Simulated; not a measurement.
# Ir4Y2, r2SCAN: a self-consistent calculation at fixed positions

Program: an electronic-structure code (development build), plane waves with its own PAW datasets. The cell is a known structure type with other elements put in, at an estimated volume. It was generated, and needn't be a real material.

## Input

Lengths are in Å, energies in eV and positions fractional. Keys for the starting density, mixing and convergence are left out.

```yaml
crystal:
  lattice:
    - [0.0, 3.825353, 3.825353]
    - [3.825353, 0.0, 3.825353]
    - [3.825353, 3.825353, 0.0]
  atoms:
    - { symbol: Ir, position: [0.625, 0.625, 0.625] }
    - { symbol: Ir, position: [0.125, 0.625, 0.625] }
    - { symbol: Ir, position: [0.625, 0.625, 0.125] }
    - { symbol: Ir, position: [0.625, 0.125, 0.625] }
    - { symbol: "Y", position: [0.0, 0.0, 0.0] }
    - { symbol: "Y", position: [0.25, 0.25, 0.25] }
kpoints:
  mp_grid: { grid: [4, 4, 4], shift: [0.0, 0.0, 0.0] }
magnetization:
  spin_polarized: false
scf:
  occupations: { method: fermi_dirac, width: 0.115 }
  lower_state_search: "off"
hamiltonian:
  pseudopotentials: { kind: paw }
  xc: r2scan
basis:
  ecutwfc: 500
```

## Result

- Free energy: -55519.5542 eV per cell, -9253.2590 eV per atom (its zero depends on the PAW datasets)
- Energy extrapolated to zero smearing: -55519.4656 eV per cell
- Valence electrons: 90
- k-points at the start of the run: 8
- Spin: not polarised

Electrons near each atom are the smooth valence density's integral over a sphere (radii in Å: Ir 1.40, Y 1.40). The spheres may overlap, only waves up to 11 Å⁻¹ are summed, and the values aren't ionic charges.

| Atom | Electrons |
|---|---|
| Ir 1 | 16.06 |
| Ir 2 | 16.06 |
| Ir 3 | 16.06 |
| Ir 4 | 16.06 |
| Y 5 | 8.87 |
| Y 6 | 8.87 |

Long-wave Fourier components of the smooth valence density, as its integral over the cell times exp(-iG·r), in electrons:

| h k l | d, Å | Re | Im |
|---|---|---|---|
| 1 1 1 | 4.417 | -11.2 | -11.2 |
| 0 1 0 | 4.417 | -11.2 | 11.2 |
| 1 0 0 | 4.417 | -11.2 | 11.2 |
| 0 0 1 | 4.417 | -11.2 | 11.2 |
| 1 1 2 | 2.705 | 8.99 | 0.00 |
| 1 2 1 | 2.705 | 8.99 | 0.00 |
| 1 -1 0 | 2.705 | 8.99 | 0.00 |
| 2 1 1 | 2.705 | 8.99 | 0.00 |
| 0 1 -1 | 2.705 | 8.99 | 0.00 |
| 1 0 -1 | 2.705 | 8.99 | 0.00 |
| 0 2 1 | 2.307 | 13.9 | 13.9 |
| 1 2 2 | 2.307 | 13.9 | -13.9 |
| 2 0 1 | 2.307 | 13.9 | 13.9 |
| 2 1 2 | 2.307 | 13.9 | -13.9 |

This state isn't known to be the ground state.
